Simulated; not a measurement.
# Au4Se8Na4, PBEsol: a self-consistent calculation at fixed positions

Program: an electronic-structure code (development build), plane waves with its own PAW datasets. The cell is disordered. It was generated, and needn't be a real material.

## Input

Lengths are in Å, energies in eV and positions fractional. Keys for the starting density, mixing and convergence are left out.

```yaml
crystal:
  lattice:
    - [7.741376, -0.391457, -1.228568]
    - [-0.285488, 8.462072, -1.715701]
    - [0.059468, 0.284888, 5.93768]
  atoms:
    - { symbol: Au, position: [0.562814, 0.984585, 0.910406] }
    - { symbol: Au, position: [0.410495, 0.60385, 0.771077] }
    - { symbol: Au, position: [0.232783, 0.811044, 0.084033] }
    - { symbol: Au, position: [0.254981, 0.860089, 0.582587] }
    - { symbol: Se, position: [0.503334, 0.048641, 0.368376] }
    - { symbol: Se, position: [0.33634, 0.183509, 0.710283] }
    - { symbol: Se, position: [0.785567, 0.209174, 0.282953] }
    - { symbol: Se, position: [0.362799, 0.405363, 0.082376] }
    - { symbol: Na, position: [0.068855, 0.52539, 0.416219] }
    - { symbol: Na, position: [0.901473, 0.579828, 0.893782] }
    - { symbol: Na, position: [0.15101, 0.158947, 0.236784] }
    - { symbol: Na, position: [0.924947, 0.944088, 0.786913] }
    - { symbol: Se, position: [0.66293, 0.297822, 0.8787] }
    - { symbol: Se, position: [0.585926, 0.75533, 0.202275] }
    - { symbol: Se, position: [0.573937, 0.40261, 0.476443] }
    - { symbol: Se, position: [0.930518, 0.843492, 0.28876] }
kpoints:
  mp_grid: { grid: [3, 2, 3], shift: [0.5, 0.0, 0.5] }
magnetization:
  spin_polarized: false
scf:
  occupations: { method: fermi_dirac, width: 0.011 }
  lower_state_search: "off"
hamiltonian:
  pseudopotentials: { kind: paw }
  xc: pbesol
basis:
  ecutwfc: 420
```

## Result

- Free energy: -101324.7695 eV per cell, -6332.7981 eV per atom (its zero depends on the PAW datasets)
- Energy extrapolated to zero smearing: -101324.7674 eV per cell
- Valence electrons: 240
- k-points at the start of the run: 10
- Spin: not polarised

Electrons near each atom are the smooth valence density's integral over a sphere (radii in Å: Au 1.40, Se 1.40, Na 1.40). The spheres may overlap, only waves up to 11 Å⁻¹ are summed, and the values aren't ionic charges.

| Atom | Electrons |
|---|---|
| Au 1 | 17.70 |
| Au 2 | 17.70 |
| Au 3 | 17.71 |
| Au 4 | 17.71 |
| Se 5 | 14.83 |
| Se 6 | 14.91 |
| Se 7 | 14.85 |
| Se 8 | 14.85 |
| Na 9 | 8.19 |
| Na 10 | 8.20 |
| Na 11 | 8.27 |
| Na 12 | 8.22 |
| Se 13 | 14.86 |
| Se 14 | 14.78 |
| Se 15 | 14.87 |
| Se 16 | 14.87 |

Long-wave Fourier components of the smooth valence density, as the integral over the cell of the density times exp(-iG·r), in electrons:

| h k l | d, Å | Re | Im |
|---|---|---|---|
| 0 1 0 | 8.515 | 22.3 | 7.12 |
| 1 0 0 | 7.739 | -52.5 | -15.2 |
| 1 -1 0 | 5.952 | -19.8 | -21.9 |
| 0 0 1 | 5.802 | 11.2 | -11.5 |
| 1 1 0 | 5.525 | 27.2 | 18.3 |
| 0 1 -1 | 5.201 | -7.67 | 18.7 |
| 1 0 -1 | 5.042 | -23.8 | 23.8 |
| 1 1 -1 | 4.523 | -3.94 | 0.65 |
| 0 1 1 | 4.471 | 1.41 | -2.22 |
| 1 0 1 | 4.325 | 6.93 | -13.2 |
| 0 2 0 | 4.258 | -10.2 | 23.7 |
| 1 -1 -1 | 4.174 | -11.3 | 20.5 |
| 1 -1 1 | 4.136 | 13.6 | 16.5 |
| 2 0 0 | 3.869 | 5.97 | 6.58 |

This state isn't known to be the ground state.
